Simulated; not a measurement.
# InNSc3, LDA: a self-consistent calculation at fixed positions

Program: an electronic-structure code (development build), plane waves with its own PAW datasets. The cell matches entry 1533894 of the Crystallography Open Database, at 1.018 times its volume per atom.

## Input

Lengths are in Å, energies in eV and positions fractional. Keys for the starting density, mixing and convergence are left out.

```yaml
crystal:
  lattice:
    - [4.47418522, 0.0, 0.0]
    - [0.0, 4.47418522, 0.0]
    - [0.0, 0.0, 4.47418522]
  atoms:
    - { symbol: In, position: [0.0, 0.0, 0.0] }
    - { symbol: "N", position: [0.5, 0.5, 0.5] }
    - { symbol: Sc, position: [0.5, 0.5, 0.0] }
    - { symbol: Sc, position: [0.0, 0.5, 0.5] }
    - { symbol: Sc, position: [0.5, 0.0, 0.5] }
kpoints:
  mp_grid: { grid: [4, 4, 4], shift: [0.5, 0.5, 0.5] }
magnetization:
  spin_polarized: false
scf:
  occupations: { method: fermi_dirac }
  lower_state_search: "off"
hamiltonian:
  pseudopotentials: { kind: paw }
  xc: lda
basis:
  ecutwfc: 420
```

## Result

- Free energy: -12104.4361 eV per cell, -2420.8872 eV per atom (its zero depends on the PAW datasets)
- Energy extrapolated to zero smearing: -12104.3915 eV per cell
- Valence electrons: 51
- k-points at the start of the run: 4
- Spin: not polarised

Electrons near each atom are the smooth valence density's integral over a sphere (radii in Å: In 1.40, N 1.02, Sc 1.40). The spheres may overlap, only waves up to 11 Å⁻¹ are summed, and the values aren't ionic charges.

| Atom | Electrons |
|---|---|
| In 1 | 11.67 |
| N 2 | 4.88 |
| Sc 3 | 9.70 |
| Sc 4 | 9.70 |
| Sc 5 | 9.70 |

Long-wave Fourier components of the smooth valence density, as its integral over the cell times exp(-iG·r), in electrons:

| h k l | d, Å | Re | Im |
|---|---|---|---|
| 0 0 1 | 4.474 | -2.54 | 0.00 |
| 0 1 0 | 4.474 | -2.54 | 0.00 |
| 1 0 0 | 4.474 | -2.54 | 0.00 |
| 0 1 1 | 3.164 | 4.95 | 0.00 |
| 0 1 -1 | 3.164 | 4.95 | 0.00 |
| 1 0 1 | 3.164 | 4.95 | 0.00 |
| 1 0 -1 | 3.164 | 4.95 | 0.00 |
| 1 1 0 | 3.164 | 4.95 | 0.00 |
| 1 -1 0 | 3.164 | 4.95 | 0.00 |
| 1 1 1 | 2.583 | 20.0 | 0.00 |
| 1 1 -1 | 2.583 | 20.0 | 0.00 |
| 1 -1 1 | 2.583 | 20.0 | 0.00 |
| 1 -1 -1 | 2.583 | 20.0 | 0.00 |
| 0 0 2 | 2.237 | 22.1 | 0.00 |

This state isn't known to be the ground state.
